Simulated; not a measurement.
# Al2H6, r2SCAN: a self-consistent calculation at fixed positions

Program: an electronic-structure code (development build), plane waves with its own PAW datasets. The cell matches entry 4343801 of the Crystallography Open Database, at 0.985 times its volume per atom.

## Input

Lengths are in Å, energies in eV and positions fractional. Keys for the starting density, mixing and convergence are left out.

```yaml
crystal:
  lattice:
    - [2.21320949, 1.27779483, 3.91433603]
    - [-2.21320949, 1.27779483, 3.91433603]
    - [0.0, -2.55558966, 3.91433603]
  atoms:
    - { symbol: Al, position: [0.0, 0.0, 0.0] }
    - { symbol: Al, position: [0.5, 0.5, 0.5] }
    - { symbol: H, position: [0.878, 0.622, 0.25] }
    - { symbol: H, position: [0.25, 0.878, 0.622] }
    - { symbol: H, position: [0.622, 0.25, 0.878] }
    - { symbol: H, position: [0.122, 0.378, 0.75] }
    - { symbol: H, position: [0.75, 0.122, 0.378] }
    - { symbol: H, position: [0.378, 0.75, 0.122] }
kpoints:
  mp_grid: { grid: [5, 5, 5], shift: [0.5, 0.5, 0.5] }
magnetization:
  spin_polarized: false
scf:
  occupations: { method: fermi_dirac, width: 0.0113 }
  lower_state_search: "off"
hamiltonian:
  pseudopotentials: { kind: paw }
  xc: r2scan
basis:
  ecutwfc: 500
```

## Result

- Free energy: -1177.0448 eV per cell, -147.1306 eV per atom (its zero depends on the PAW datasets)
- Energy extrapolated to zero smearing: -1177.0448 eV per cell
- Valence electrons: 12
- k-points at the start of the run: 19
- Spin: not polarised

Electrons near each atom are the smooth valence density's integral over a sphere (radii in Å: Al 1.40, H 0.66). The spheres may overlap, only waves up to 11 Å⁻¹ are summed, and the values aren't ionic charges.

| Atom | Electrons |
|---|---|
| Al 1 | 2.48 |
| Al 2 | 2.48 |
| H 3 | 0.76 |
| H 4 | 0.76 |
| H 5 | 0.76 |
| H 6 | 0.76 |
| H 7 | 0.76 |
| H 8 | 0.76 |

Long-wave Fourier components of the smooth valence density, as its integral over the cell times exp(-iG·r), in electrons:

| h k l | d, Å | Re | Im |
|---|---|---|---|
| 0 1 1 | 3.210 | 1.77 | 0.00 |
| 1 0 1 | 3.210 | 1.77 | 0.00 |
| 1 1 0 | 3.210 | 1.77 | 0.00 |
| 1 1 2 | 2.331 | -0.51 | 0.00 |
| 1 2 1 | 2.331 | -0.51 | 0.00 |
| 2 1 1 | 2.331 | -0.51 | 0.00 |
| 0 1 -1 | 2.213 | -1.73 | 0.00 |
| 1 0 -1 | 2.213 | -1.73 | 0.00 |
| 1 -1 0 | 2.213 | -1.73 | 0.00 |
| 2 2 2 | 1.957 | -3.27 | 0.00 |
| 0 1 2 | 1.927 | 2.40 | 0.00 |
| 0 2 1 | 1.927 | -2.40 | 0.00 |
| 1 0 2 | 1.927 | -2.40 | 0.00 |
| 2 0 1 | 1.927 | 2.40 | 0.00 |

This state isn't known to be the ground state.
